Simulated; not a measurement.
# BaF6Cr, r2SCAN +U: a self-consistent calculation at fixed positions

Program: an electronic-structure code (development build), plane waves with its own PAW datasets. The cell matches entry 1525278 of the Crystallography Open Database, at 1.011 times its volume per atom.

## Input

Lengths are in Å, energies in eV and positions fractional. Keys for the starting density, mixing and convergence are left out.

```yaml
crystal:
  lattice:
    - [3.67781146, 2.12338405, 2.38796765]
    - [-3.67781146, 2.12338405, 2.38796765]
    - [0.0, -4.24676809, 2.38796765]
  atoms:
    - { symbol: Ba, position: [0.5, 0.5, 0.5] }
    - { symbol: F, position: [0.26, 0.897, 0.26] }
    - { symbol: F, position: [0.26, 0.26, 0.897] }
    - { symbol: F, position: [0.897, 0.26, 0.26] }
    - { symbol: F, position: [0.74, 0.103, 0.74] }
    - { symbol: F, position: [0.103, 0.74, 0.74] }
    - { symbol: F, position: [0.74, 0.74, 0.103] }
    - { symbol: Cr, position: [0.0, 0.0, 0.0] }
kpoints:
  mp_grid: { grid: [4, 4, 4], shift: [0.5, 0.5, 0.5] }
magnetization:
  spin_polarized: true
scf:
  occupations: { method: fermi_dirac, width: 0.0291 }
hamiltonian:
  pseudopotentials: { kind: paw }
  xc: r2scan
  hubbard:
    projectors: all-electron-ortho-atomic
    sites: [{ species: Cr, l: d, u_eff: 6.77 }]
basis:
  ecutwfc: 500
```

## Result

- Free energy: -14210.2423 eV per cell, -1776.2803 eV per atom (its zero depends on the PAW datasets)
- Energy extrapolated to zero smearing: -14210.2423 eV per cell
- Valence electrons: 66
- k-points at the start of the run: 32 (the crystal's symmetry wasn't imposed)
- Spin: collinear
- Total spin moment of the cell: about 2.0 μB

Electrons near each atom are the smooth valence density's integral over a sphere (radii in Å: Ba 1.40, F 0.96, Cr 1.40). The spheres may overlap, only waves up to 11 Å⁻¹ are summed, and the values aren't ionic charges. The spin moments are the program's own, from other spheres that don't overlap.

| Atom | Electrons | Spin moment, μB |
|---|---|---|
| Ba 1 | 7.29 | 0.00 |
| F 2 | 6.76 | -0.03 |
| F 3 | 6.76 | -0.03 |
| F 4 | 6.77 | -0.01 |
| F 5 | 6.76 | -0.03 |
| F 6 | 6.77 | -0.01 |
| F 7 | 6.76 | -0.03 |
| Cr 8 | 14.97 | 1.75 |

Eigenvalues of the Hubbard occupation matrices (spin up; spin down):

- Cr 8 3d: 0.24 0.34 0.37 0.97 0.97; 0.10 0.10 0.14 0.27 0.27

Long-wave Fourier components of the smooth valence density, as its integral over the cell times exp(-iG·r), in electrons:

| h k l | d, Å | Re | Im |
|---|---|---|---|
| 0 1 0 | 4.760 | 13.8 | 0.00 |
| 1 0 0 | 4.760 | 13.8 | 0.00 |
| 0 0 1 | 4.760 | 13.8 | 0.00 |
| 1 -1 0 | 3.678 | 11.0 | 0.00 |
| 0 1 -1 | 3.678 | 11.0 | 0.00 |
| 1 0 -1 | 3.678 | 11.0 | 0.00 |
| 0 1 1 | 3.122 | 14.1 | 0.00 |
| 1 0 1 | 3.122 | 14.1 | 0.00 |
| 1 1 0 | 3.122 | 14.1 | 0.00 |
| 1 -1 1 | 2.910 | 15.1 | 0.00 |
| 1 -1 -1 | 2.910 | 15.0 | 0.00 |
| 1 1 -1 | 2.910 | 15.1 | 0.00 |
| 1 1 1 | 2.388 | -19.1 | 0.00 |
| 0 2 0 | 2.380 | -6.57 | 0.00 |

This state isn't known to be the ground state.
